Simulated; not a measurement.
# Mn2Si2, PBE: a self-consistent calculation at fixed positions

Program: an electronic-structure code (development build), plane waves with its own PAW datasets. The cell is a crystal's, with a point defect. It was generated, and needn't be a real material.

## Input

Lengths are in Å, energies in eV and positions fractional. Keys for the starting density, mixing and convergence are left out.

```yaml
crystal:
  lattice:
    - [-0.023301, 3.744785, -0.10297]
    - [3.929658, -0.023301, -0.078057]
    - [2.05599, 1.996368, -5.156747]
  atoms:
    - { symbol: Mn, position: [0.751832, 0.203844, 0.500761] }
    - { symbol: Mn, position: [0.315888, 0.775657, 0.48972] }
    - { symbol: Si, position: [0.428706, 0.385273, 0.238881] }
    - { symbol: Si, position: [0.649207, 0.631176, 0.766793] }
kpoints:
  mp_grid: { grid: [5, 5, 4], shift: [0.5, 0.5, 0.5] }
magnetization:
  spin_polarized: false
scf:
  occupations: { method: fermi_dirac }
  lower_state_search: "off"
hamiltonian:
  pseudopotentials: { kind: paw }
  xc: pbe
basis:
  ecutwfc: 420
```

## Result

- Free energy: -9067.0401 eV per cell, -2266.7600 eV per atom (its zero depends on the PAW datasets)
- Energy extrapolated to zero smearing: -9066.9371 eV per cell
- Valence electrons: 38
- k-points at the start of the run: 50
- Spin: not polarised

Electrons near each atom are the smooth valence density's integral over a sphere (radii in Å: Mn 1.40, Si 1.40). The spheres may overlap, only waves up to 11 Å⁻¹ are summed, and the values aren't ionic charges.

| Atom | Electrons |
|---|---|
| Mn 1 | 14.94 |
| Mn 2 | 14.87 |
| Si 3 | 3.74 |
| Si 4 | 3.68 |

Long-wave Fourier components of the smooth valence density, as its integral over the cell times exp(-iG·r), in electrons:

| h k l | d, Å | Re | Im |
|---|---|---|---|
| 0 0 1 | 5.058 | -25.6 | -0.79 |
| 0 1 1 | 3.712 | -7.05 | -0.23 |
| 0 1 0 | 3.612 | 2.93 | 0.45 |
| 1 0 1 | 3.572 | 1.65 | -0.12 |
| 1 0 0 | 3.447 | -6.57 | 1.49 |
| 1 -1 0 | 2.727 | -17.2 | 5.04 |
| 1 1 1 | 2.690 | -16.2 | 1.59 |
| 0 1 2 | 2.611 | 3.90 | 0.27 |
| 1 0 2 | 2.575 | -1.64 | 0.14 |
| 0 0 2 | 2.529 | 17.3 | 1.14 |
| 0 1 -1 | 2.508 | -3.90 | -0.23 |
| 1 1 2 | 2.444 | 16.8 | -1.49 |
| 1 0 -1 | 2.439 | 4.73 | -1.18 |
| 1 -1 1 | 2.412 | 17.1 | -4.33 |

This state isn't known to be the ground state.
